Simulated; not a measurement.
# Ba3PbGe3Li4, PBE: a self-consistent calculation at fixed positions

Program: an electronic-structure code (development build), plane waves with its own PAW datasets. The cell is a crystal's, with a point defect. It was generated, and needn't be a real material.

## Input

Lengths are in Å, energies in eV and positions fractional. Keys for the starting density, mixing and convergence are left out.

```yaml
crystal:
  lattice:
    - [0.076547, 7.279918, 0.254565]
    - [4.649124, 0.050189, -0.010121]
    - [2.379666, 3.387493, -7.694975]
  atoms:
    - { symbol: Ba, position: [0.021219, 0.052397, 0.96535] }
    - { symbol: Ba, position: [0.643044, 0.13993, 0.718211] }
    - { symbol: Ba, position: [0.351684, 0.849473, 0.241991] }
    - { symbol: Pb, position: [0.683825, 0.543671, 0.985845] }
    - { symbol: Ge, position: [0.336719, 0.512487, 0.017779] }
    - { symbol: Ge, position: [0.20334, 0.22519, 0.560997] }
    - { symbol: Ge, position: [0.744396, 0.767051, 0.431232] }
    - { symbol: Li, position: [0.603414, 0.376357, 0.346005] }
    - { symbol: Li, position: [0.05048, 0.256257, 0.346964] }
    - { symbol: Li, position: [0.342544, 0.728299, 0.643558] }
    - { symbol: Li, position: [0.993461, 0.648771, 0.641459] }
kpoints:
  mp_grid: { grid: [3, 4, 3], shift: [0.5, 0.5, 0.0] }
magnetization:
  spin_polarized: false
scf:
  occupations: { method: fermi_dirac }
  lower_state_search: "off"
hamiltonian:
  pseudopotentials: { kind: paw }
  xc: pbe
basis:
  ecutwfc: 420
```

## Result

- Free energy: -43460.8793 eV per cell, -3950.9890 eV per atom (its zero depends on the PAW datasets)
- Energy extrapolated to zero smearing: -43460.7316 eV per cell
- Valence electrons: 98
- k-points at the start of the run: 18
- Spin: not polarised

Electrons near each atom are the smooth valence density's integral over a sphere (radii in Å: Ba 1.40, Pb 1.40, Ge 1.40, Li 1.40). The spheres may overlap, only waves up to 11 Å⁻¹ are summed, and the values aren't ionic charges.

| Atom | Electrons |
|---|---|
| Ba 1 | 7.42 |
| Ba 2 | 7.46 |
| Ba 3 | 7.51 |
| Pb 4 | 12.34 |
| Ge 5 | 13.10 |
| Ge 6 | 12.91 |
| Ge 7 | 12.76 |
| Li 8 | 2.75 |
| Li 9 | 2.73 |
| Li 10 | 2.72 |
| Li 11 | 2.76 |

Long-wave Fourier components of the smooth valence density, as its integral over the cell times exp(-iG·r), in electrons:

| h k l | d, Å | Re | Im |
|---|---|---|---|
| 0 0 1 | 7.803 | 1.77 | 0.47 |
| 1 0 0 | 6.771 | -8.56 | -1.88 |
| 1 0 1 | 6.416 | -9.11 | 2.24 |
| 0 1 1 | 4.462 | -5.18 | 4.97 |
| 0 1 0 | 4.448 | -9.20 | 2.33 |
| 1 0 -1 | 4.378 | -7.84 | -5.28 |
| 1 0 2 | 4.095 | -17.3 | 0.03 |
| 1 1 1 | 3.954 | 23.1 | 0.50 |
| 0 0 2 | 3.901 | 27.8 | -0.63 |
| 1 -1 0 | 3.878 | 25.9 | 6.41 |
| 2 0 1 | 3.632 | 17.9 | 11.2 |
| 1 1 0 | 3.576 | -4.62 | -6.85 |
| 1 -1 -1 | 3.532 | -4.67 | 3.29 |
| 1 1 2 | 3.480 | -1.65 | -4.71 |

This state isn't known to be the ground state.
